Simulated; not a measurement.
# F6BaPb, a composed functional: a self-consistent calculation at fixed positions

Program: an electronic-structure code (development build), plane waves with its own PAW datasets. The cell is strained, with displaced atoms. It was generated, and needn't be a real material.

## Input

Lengths are in Å, energies in eV and positions fractional. Keys for the starting density, mixing and convergence are left out.

```yaml
crystal:
  lattice:
    - [4.916945, 0.032338, -0.004548]
    - [-0.552633, 4.808201, 0.053158]
    - [-0.593549, -0.601221, 4.958106]
  atoms:
    - { symbol: F, position: [0.268797, 0.279808, 0.872623] }
    - { symbol: F, position: [0.871328, 0.274853, 0.265934] }
    - { symbol: F, position: [0.267694, 0.86375, 0.267044] }
    - { symbol: F, position: [0.724073, 0.721115, 0.134314] }
    - { symbol: F, position: [0.718659, 0.145212, 0.73791] }
    - { symbol: F, position: [0.13436, 0.727152, 0.72369] }
    - { symbol: Ba, position: [0.504264, 0.495411, 0.508965] }
    - { symbol: Pb, position: [0.994289, 9.4e-05, 0.010527] }
kpoints:
  mp_grid: { grid: [4, 4, 4], shift: [0.0, 0.0, 0.0] }
magnetization:
  spin_polarized: false
scf:
  occupations: { method: gaussian, width: 0.1299 }
  lower_state_search: "off"
hamiltonian:
  pseudopotentials: { kind: paw }
  xc: { exchange: r2scan, correlation: pbesol }
basis:
  ecutwfc: 500
```

## Result

- Free energy: -22782.9747 eV per cell, -2847.8718 eV per atom (its zero depends on the PAW datasets)
- Energy extrapolated to zero smearing: -22782.9747 eV per cell
- Valence electrons: 66
- k-points at the start of the run: 36
- Spin: not polarised

Electrons near each atom are the smooth valence density's integral over a sphere (radii in Å: F 0.96, Ba 1.40, Pb 1.40). The spheres may overlap, only waves up to 11 Å⁻¹ are summed, and the values aren't ionic charges.

| Atom | Electrons |
|---|---|
| F 1 | 6.78 |
| F 2 | 6.81 |
| F 3 | 6.80 |
| F 4 | 6.79 |
| F 5 | 6.79 |
| F 6 | 6.76 |
| Ba 7 | 7.38 |
| Pb 8 | 12.55 |

Long-wave Fourier components of the smooth valence density, as the integral over the cell of the density times exp(-iG·r), in electrons:

| h k l | d, Å | Re | Im |
|---|---|---|---|
| 0 0 1 | 4.964 | 10.0 | -0.52 |
| 1 0 0 | 4.846 | 9.08 | 0.23 |
| 0 1 0 | 4.784 | 7.98 | -0.39 |
| 1 0 -1 | 3.720 | 5.64 | 1.77 |
| 0 1 -1 | 3.648 | 5.10 | 0.41 |
| 1 -1 0 | 3.630 | 4.89 | -0.27 |
| 0 1 1 | 3.271 | 16.0 | -1.46 |
| 1 0 1 | 3.260 | 15.4 | -0.76 |
| 1 1 0 | 3.216 | 15.8 | 0.02 |
| 1 -1 -1 | 2.952 | 13.2 | 1.89 |
| 1 1 -1 | 2.921 | 14.3 | 0.15 |
| 1 -1 1 | 2.908 | 13.6 | 0.06 |
| 1 1 1 | 2.521 | -21.3 | -0.10 |
| 0 0 2 | 2.482 | -11.5 | -1.34 |

This state isn't known to be the ground state.
